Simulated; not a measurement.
# I2P2H8, LDA with spin-orbit coupling: a self-consistent calculation at fixed positions

Program: an electronic-structure code (development build), plane waves with its own PAW datasets. The cell is a known structure type with other elements put in, at an estimated volume. It was generated, and needn't be a real material.

## Input

Lengths are in Å, energies in eV and positions fractional. Keys for the starting density, mixing and convergence are left out.

```yaml
crystal:
  lattice:
    - [5.848597, 0.0, 0.0]
    - [0.0, 5.848597, 0.0]
    - [0.0, 0.0, 4.094018]
  atoms:
    - { symbol: I, position: [0.0, 0.5, 0.524] }
    - { symbol: I, position: [0.5, 0.0, 0.476] }
    - { symbol: P, position: [0.0, 0.0, 0.0] }
    - { symbol: P, position: [0.5, 0.5, 0.0] }
    - { symbol: H, position: [0.0, 0.149, 0.149] }
    - { symbol: H, position: [0.351, 0.5, 0.149] }
    - { symbol: H, position: [0.0, 0.851, 0.149] }
    - { symbol: H, position: [0.649, 0.5, 0.149] }
    - { symbol: H, position: [0.5, 0.351, 0.851] }
    - { symbol: H, position: [0.851, 0.0, 0.851] }
    - { symbol: H, position: [0.5, 0.649, 0.851] }
    - { symbol: H, position: [0.149, 0.0, 0.851] }
kpoints:
  mp_grid: { grid: [3, 3, 5], shift: [0.5, 0.5, 0.5] }
magnetization:
  noncollinear: true
  spin_orbit: true
scf:
  occupations: { method: fermi_dirac }
hamiltonian:
  pseudopotentials: { kind: paw_fr }
  xc: lda
basis:
  ecutwfc: 420
```

## Result

- Free energy: -16274.9946 eV per cell, -1356.2495 eV per atom (its zero depends on the PAW datasets)
- Energy extrapolated to zero smearing: -16274.9946 eV per cell
- Valence electrons: 52
- k-points at the start of the run: 9
- Spin: spinor wavefunctions, with every site's spin moment under 0.01 μB

Electrons near each atom are the smooth valence density's integral over a sphere (radii in Å: I 1.40, P 1.39, H 0.66). The spheres may overlap, only waves up to 11 Å⁻¹ are summed, and the values aren't ionic charges.

| Atom | Electrons |
|---|---|
| I 1 | 15.17 |
| I 2 | 15.17 |
| P 3 | 6.65 |
| P 4 | 6.65 |
| H 5 | 1.07 |
| H 6 | 1.07 |
| H 7 | 1.07 |
| H 8 | 1.07 |
| H 9 | 1.07 |
| H 10 | 1.07 |
| H 11 | 1.07 |
| H 12 | 1.07 |

Long-wave Fourier components of the smooth valence density, as its integral over the cell times exp(-iG·r), in electrons:

| h k l | d, Å | Re | Im |
|---|---|---|---|
| 1 1 0 | 4.136 | -16.0 | 0.00 |
| 1 -1 0 | 4.136 | -16.0 | 0.00 |
| 0 0 1 | 4.094 | -15.7 | 0.00 |
| 0 1 1 | 3.354 | 0.00 | -2.41 |
| 0 1 -1 | 3.354 | 0.00 | 2.41 |
| 1 0 1 | 3.354 | 0.00 | 2.41 |
| 1 0 -1 | 3.354 | 0.00 | -2.41 |
| 0 2 0 | 2.924 | 25.2 | 0.00 |
| 2 0 0 | 2.924 | 25.2 | 0.00 |
| 1 1 1 | 2.909 | 24.9 | 0.00 |
| 1 1 -1 | 2.909 | 24.9 | 0.00 |
| 1 -1 1 | 2.909 | 24.9 | 0.00 |
| 1 -1 -1 | 2.909 | 24.9 | 0.00 |
| 0 2 1 | 2.380 | -12.6 | 0.00 |

This state isn't known to be the ground state.
